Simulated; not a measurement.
# FeCo, a composed functional: a self-consistent calculation at fixed positions

Program: an electronic-structure code (development build), plane waves with its own PAW datasets. The cell is a known structure type with other elements put in, then strained and with its atoms displaced. It was generated, and needn't be a real material.

## Input

Lengths are in Å, energies in eV and positions fractional. Keys for the starting density, mixing and convergence are left out.

```yaml
crystal:
  lattice:
    - [2.758051, -0.016415, 0.014425]
    - [-0.016415, 2.861411, -0.027063]
    - [0.014425, -0.027063, 2.805337]
  atoms:
    - { symbol: Fe, position: [0.000224, 0.989061, 0.019203] }
    - { symbol: Co, position: [0.478241, 0.461662, 0.521631] }
kpoints:
  mp_grid: { grid: [6, 6, 6], shift: [0.5, 0.0, 0.5] }
magnetization:
  spin_polarized: false
scf:
  occupations: { method: fermi_dirac }
  lower_state_search: "off"
hamiltonian:
  pseudopotentials: { kind: paw }
  xc: { exchange: r2scan, correlation: pbesol }
basis:
  ecutwfc: 500
```

## Result

- Free energy: -9623.6784 eV per cell, -4811.8392 eV per atom (its zero depends on the PAW datasets)
- Energy extrapolated to zero smearing: -9623.5728 eV per cell
- Valence electrons: 33
- k-points at the start of the run: 108
- Spin: not polarised

Electrons near each atom are the smooth valence density's integral over a sphere (radii in Å: Fe 1.40, Co 1.39). The spheres may overlap, only waves up to 11 Å⁻¹ are summed, and the values aren't ionic charges.

| Atom | Electrons |
|---|---|
| Fe 1 | 16.02 |
| Co 2 | 16.99 |

Long-wave Fourier components of the smooth valence density, as its integral over the cell times exp(-iG·r), in electrons:

| h k l | d, Å | Re | Im |
|---|---|---|---|
| 0 1 0 | 2.861 | -0.83 | -2.19 |
| 0 0 1 | 2.805 | -1.14 | 0.33 |
| 1 0 0 | 2.758 | -1.07 | -1.67 |
| 0 1 -1 | 2.022 | 17.3 | 5.14 |
| 1 -1 0 | 1.997 | 17.8 | -1.58 |
| 0 1 1 | 1.984 | 17.7 | 0.56 |
| 1 0 1 | 1.977 | 17.6 | -1.00 |
| 1 1 0 | 1.974 | 17.0 | 4.04 |
| 1 0 -1 | 1.956 | 17.1 | 3.49 |
| 1 -1 1 | 1.643 | -1.05 | 0.60 |
| 1 1 -1 | 1.619 | -0.27 | -2.57 |
| 1 -1 -1 | 1.611 | -1.16 | 0.09 |
| 1 1 1 | 1.610 | -0.94 | -2.19 |
| 0 2 0 | 1.430 | 11.4 | 3.85 |

This state isn't known to be the ground state.
